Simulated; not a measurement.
# Li2SnPd, a composed functional: a self-consistent calculation at fixed positions

Program: an electronic-structure code (development build), plane waves with its own PAW datasets. The cell is a known structure type with other elements put in, at an estimated volume. It was generated, and needn't be a real material.

## Input

Lengths are in Å, energies in eV and positions fractional. Keys for the starting density, mixing and convergence are left out.

```yaml
crystal:
  lattice:
    - [0.0, 3.150058, 3.150058]
    - [3.150058, 0.0, 3.150058]
    - [3.150058, 3.150058, 0.0]
  atoms:
    - { symbol: Li, position: [0.5, 0.5, 0.5] }
    - { symbol: Sn, position: [0.0, 0.0, 0.0] }
    - { symbol: Pd, position: [0.75, 0.75, 0.75] }
    - { symbol: Li, position: [0.25, 0.25, 0.25] }
kpoints:
  mp_grid: { grid: [5, 5, 5], shift: [0.0, 0.0, 0.0] }
magnetization:
  spin_polarized: false
scf:
  occupations: { method: fermi_dirac }
  lower_state_search: "off"
hamiltonian:
  pseudopotentials: { kind: paw }
  xc: { exchange: { b88: 0.65, rpw86: 0.35 }, correlation: lyp }
basis:
  ecutwfc: 420
```

## Result

- Free energy: -13460.8456 eV per cell, -3365.2114 eV per atom (its zero depends on the PAW datasets)
- Energy extrapolated to zero smearing: -13460.8158 eV per cell
- Valence electrons: 38
- k-points at the start of the run: 10
- Spin: not polarised

Electrons near each atom are the smooth valence density's integral over a sphere (radii in Å: Li 1.40, Sn 1.40, Pd 1.40). The spheres may overlap, only waves up to 11 Å⁻¹ are summed, and the values aren't ionic charges.

| Atom | Electrons |
|---|---|
| Li 1 | 2.83 |
| Sn 2 | 12.45 |
| Pd 3 | 17.41 |
| Li 4 | 2.85 |

Long-wave Fourier components of the smooth valence density, as the integral over the cell of the density times exp(-iG·r), in electrons:

| h k l | d, Å | Re | Im |
|---|---|---|---|
| 0 0 1 | 3.637 | 7.40 | 11.3 |
| 0 1 0 | 3.637 | 7.40 | 11.3 |
| 1 0 0 | 3.637 | 7.40 | 11.3 |
| 1 1 1 | 3.637 | 7.40 | -11.3 |
| 0 1 1 | 3.150 | -3.60 | 0.00 |
| 1 0 1 | 3.150 | -3.60 | 0.00 |
| 1 1 0 | 3.150 | -3.60 | 0.00 |
| 0 1 -1 | 2.227 | 17.7 | 0.00 |
| 1 0 -1 | 2.227 | 17.7 | 0.00 |
| 1 1 2 | 2.227 | 17.7 | 0.00 |
| 1 2 1 | 2.227 | 17.7 | 0.00 |
| 1 -1 0 | 2.227 | 17.7 | 0.00 |
| 2 1 1 | 2.227 | 17.7 | 0.00 |
| 0 1 2 | 1.900 | 3.37 | -5.34 |

This state isn't known to be the ground state.
